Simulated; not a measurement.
# Sr4Sn2, HSE06: a self-consistent calculation at fixed positions

Program: an electronic-structure code (development build), plane waves with its own PAW datasets. The cell is a known structure type with other elements put in, then strained and with its atoms displaced. It was generated, and needn't be a real material.

## Input

Lengths are in Å, energies in eV and positions fractional. Keys for the starting density, mixing and convergence are left out.

```yaml
crystal:
  lattice:
    - [0.002395, 5.005193, 0.03228]
    - [4.919174, 0.002395, -0.011407]
    - [2.48063, 2.447633, -8.718044]
  atoms:
    - { symbol: Sr, position: [0.557348, 0.984075, 0.021091] }
    - { symbol: Sr, position: [0.972313, 0.523157, 0.003646] }
    - { symbol: Sr, position: [0.295409, 0.367614, 0.350996] }
    - { symbol: Sr, position: [0.666413, 0.714474, 0.597927] }
    - { symbol: Sn, position: [0.19447, 0.208323, 0.696981] }
    - { symbol: Sn, position: [0.904028, 0.870331, 0.272643] }
kpoints:
  mp_grid: { grid: [3, 3, 1], shift: [0, 0, 0] }
magnetization:
  spin_polarized: false
scf:
  occupations: { method: cold, width: 0.0352 }
hamiltonian:
  pseudopotentials: { kind: paw }
  xc: hse06
basis:
  ecutwfc: 420
```

## Result

The hybrid ran on the mesh above. Its free energy and density were then corrected to a 4×4×2 mesh, by adding the change that a PBE run showed between the two meshes.

- Free energy: -26245.2038 eV per cell, -4374.2006 eV per atom (its zero depends on the PAW datasets)
- Valence electrons: 68
- k-points at the start of the run: 5
- Spin: not polarised

Electrons near each atom are the smooth valence density's integral over a sphere (radii in Å: Sr 1.40, Sn 1.40). The spheres may overlap, only waves up to 11 Å⁻¹ are summed, and the values aren't ionic charges.

| Atom | Electrons |
|---|---|
| Sr 1 | 8.08 |
| Sr 2 | 8.07 |
| Sr 3 | 8.06 |
| Sr 4 | 8.05 |
| Sn 5 | 12.26 |
| Sn 6 | 12.44 |

Long-wave Fourier components of the smooth valence density, as the integral over the cell of the density times exp(-iG·r), in electrons:

| h k l | d, Å | Re | Im |
|---|---|---|---|
| 0 0 1 | 8.728 | -1.00 | -4.04 |
| 1 0 0 | 4.827 | 8.07 | -1.19 |
| 1 0 1 | 4.795 | 9.67 | -0.13 |
| 0 1 1 | 4.740 | 12.4 | -1.22 |
| 0 1 0 | 4.729 | 4.45 | 0.68 |
| 0 0 2 | 4.364 | -5.68 | -5.49 |
| 1 0 -1 | 3.819 | -5.65 | 9.17 |
| 1 0 2 | 3.770 | -6.94 | 10.7 |
| 0 1 2 | 3.765 | -6.03 | 1.67 |
| 0 1 -1 | 3.748 | -7.73 | 3.87 |
| 1 1 1 | 3.510 | 16.8 | -5.89 |
| 1 -1 0 | 3.506 | 18.4 | 3.48 |
| 1 -1 -1 | 3.268 | -18.6 | -1.40 |
| 1 1 0 | 3.263 | -22.0 | 5.82 |

This state isn't known to be the ground state.
